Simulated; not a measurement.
# BaAg2V2, a composed functional: a self-consistent calculation at fixed positions

Program: an electronic-structure code (development build), plane waves with its own PAW datasets. The cell is a known structure type with other elements put in, at an estimated volume. It was generated, and needn't be a real material.

## Input

Lengths are in Å, energies in eV and positions fractional. Keys for the starting density, mixing and convergence are left out.

```yaml
crystal:
  lattice:
    - [0.0, 4.421687, 0.0]
    - [4.421687, 0.0, 0.0]
    - [2.210843, 2.210843, -5.216855]
  atoms:
    - { symbol: Ba, position: [0.0, 0.0, 0.0] }
    - { symbol: Ag, position: [0.75, 0.25, 0.5] }
    - { symbol: Ag, position: [0.25, 0.75, 0.5] }
    - { symbol: V, position: [0.376, 0.376, 0.248], spin: 2.0 }
    - { symbol: V, position: [0.624, 0.624, 0.752], spin: -2.0 }
kpoints:
  mp_grid: { grid: [5, 5, 4], shift: [0, 0, 0] }
magnetization:
  spin_polarized: true
scf:
  occupations: { method: fermi_dirac, width: 0.0967 }
hamiltonian:
  pseudopotentials: { kind: paw }
  xc:
    exchange: hjs_pbesol
    correlation: pbesol
    exx: { coeff: 0.225, omega: 0.202 }
basis:
  ecutwfc: 420
```

## Result

- Free energy: -26750.7988 eV per cell, -5350.1598 eV per atom (its zero depends on the PAW datasets)
- Energy extrapolated to zero smearing: -26750.7562 eV per cell
- Valence electrons: 74
- k-points at the start of the run: 33
- Spin: collinear
- Total spin moment of the cell: about 0.0 μB

Electrons near each atom are the smooth valence density's integral over a sphere (radii in Å: Ba 1.40, Ag 1.40, V 1.40). The spheres may overlap, only waves up to 11 Å⁻¹ are summed, and the values aren't ionic charges. The spin moments are the program's own, from other spheres that don't overlap.

| Atom | Electrons | Spin moment, μB |
|---|---|---|
| Ba 1 | 7.46 | 0.00 |
| Ag 2 | 18.35 | 0.00 |
| Ag 3 | 18.35 | 0.00 |
| V 4 | 12.19 | 2.57 |
| V 5 | 12.19 | -2.57 |

Long-wave Fourier components of the smooth valence density, as its integral over the cell times exp(-iG·r), in electrons:

| h k l | d, Å | Re | Im |
|---|---|---|---|
| 0 0 1 | 5.217 | -25.7 | 0.00 |
| 0 1 0 | 4.071 | -8.93 | 0.00 |
| 0 1 1 | 4.071 | -8.93 | 0.00 |
| 1 0 0 | 4.071 | -8.93 | 0.00 |
| 1 0 1 | 4.071 | -8.93 | 0.00 |
| 1 1 1 | 3.127 | -5.06 | 0.00 |
| 1 -1 0 | 3.127 | -5.06 | 0.00 |
| 0 1 2 | 2.734 | 13.5 | 0.00 |
| 0 1 -1 | 2.734 | 13.5 | 0.00 |
| 1 0 2 | 2.734 | 13.5 | 0.00 |
| 1 0 -1 | 2.734 | 13.5 | 0.00 |
| 1 1 0 | 2.682 | 25.9 | 0.00 |
| 1 1 2 | 2.682 | 25.9 | 0.00 |
| 1 -1 1 | 2.682 | 25.9 | 0.00 |

This state isn't known to be the ground state.
